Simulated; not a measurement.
# Ba4Bi4Zn2, r2SCAN: a self-consistent calculation at fixed positions

Program: an electronic-structure code (development build), plane waves with its own PAW datasets. The cell is a slab in vacuum. It was generated, and needn't be a real material.

## Input

Lengths are in Å, energies in eV and positions fractional. Keys for the starting density, mixing and convergence are left out.

```yaml
crystal:
  lattice:
    - [8.668749, 0.0, 0.0]
    - [2.718899, 8.331331, 0.0]
    - [0.0, 0.0, 19.92950696]
  atoms:
    - { symbol: Ba, position: [0.459027, 0.274003, 0.56988738] }
    - { symbol: Ba, position: [0.027118, 0.23993, 0.42650328] }
    - { symbol: Ba, position: [0.996467, 0.720151, 0.55232583] }
    - { symbol: Ba, position: [0.493126, 0.789748, 0.4484471] }
    - { symbol: Bi, position: [0.210582, 0.007579, 0.57349673] }
    - { symbol: Bi, position: [0.26215, 0.506273, 0.42938005] }
    - { symbol: Bi, position: [0.753566, 0.475064, 0.55311455] }
    - { symbol: Bi, position: [0.731771, 0.030028, 0.45488058] }
    - { symbol: Zn, position: [0.859231, 0.125495, 0.56582797] }
    - { symbol: Zn, position: [0.627811, 0.378573, 0.44255319] }
kpoints:
  mp_grid: { grid: [3, 2, 1], shift: [0.5, 0.5, 0.0] }
magnetization:
  spin_polarized: false
scf:
  occupations: { method: fermi_dirac }
  lower_state_search: "off"
hamiltonian:
  pseudopotentials: { kind: paw }
  xc: r2scan
efield:
  axis: 3
  dipole_correction: true
basis:
  ecutwfc: 500
```

## Result

- Free energy: -80157.2398 eV per cell, -8015.7240 eV per atom (its zero depends on the PAW datasets)
- Energy extrapolated to zero smearing: -80157.1669 eV per cell
- Valence electrons: 124
- k-points at the start of the run: 3
- Spin: not polarised

Electrons near each atom are the smooth valence density's integral over a sphere (radii in Å: Ba 1.40, Bi 1.40, Zn 1.40). The spheres may overlap, only waves up to 11 Å⁻¹ are summed, and the values aren't ionic charges.

| Atom | Electrons |
|---|---|
| Ba 1 | 7.36 |
| Ba 2 | 7.33 |
| Ba 3 | 7.34 |
| Ba 4 | 7.33 |
| Bi 5 | 12.89 |
| Bi 6 | 12.91 |
| Bi 7 | 12.97 |
| Bi 8 | 12.98 |
| Zn 9 | 11.10 |
| Zn 10 | 11.10 |

Long-wave Fourier components of the smooth valence density, as its integral over the cell times exp(-iG·r), in electrons:

| h k l | d, Å | Re | Im |
|---|---|---|---|
| 0 0 1 | 19.930 | -113 | 1.39 |
| 0 0 2 | 9.965 | 82.1 | -2.16 |
| 0 1 0 | 8.331 | -0.51 | -21.0 |
| 1 0 0 | 8.241 | 0.53 | 13.4 |
| 0 1 1 | 7.687 | 1.21 | 26.8 |
| 0 1 -1 | 7.687 | -0.20 | 10.4 |
| 1 0 1 | 7.616 | -1.29 | -7.41 |
| 1 0 -1 | 7.616 | 1.06 | -20.3 |
| 1 1 0 | 7.054 | 24.4 | 0.94 |
| 1 1 1 | 6.650 | -14.2 | 0.15 |
| 1 1 -1 | 6.650 | -30.3 | -2.54 |
| 0 0 3 | 6.643 | -42.3 | 1.96 |
| 0 1 2 | 6.392 | -1.64 | -25.9 |
| 0 1 -2 | 6.392 | 0.71 | 1.29 |

This state isn't known to be the ground state.
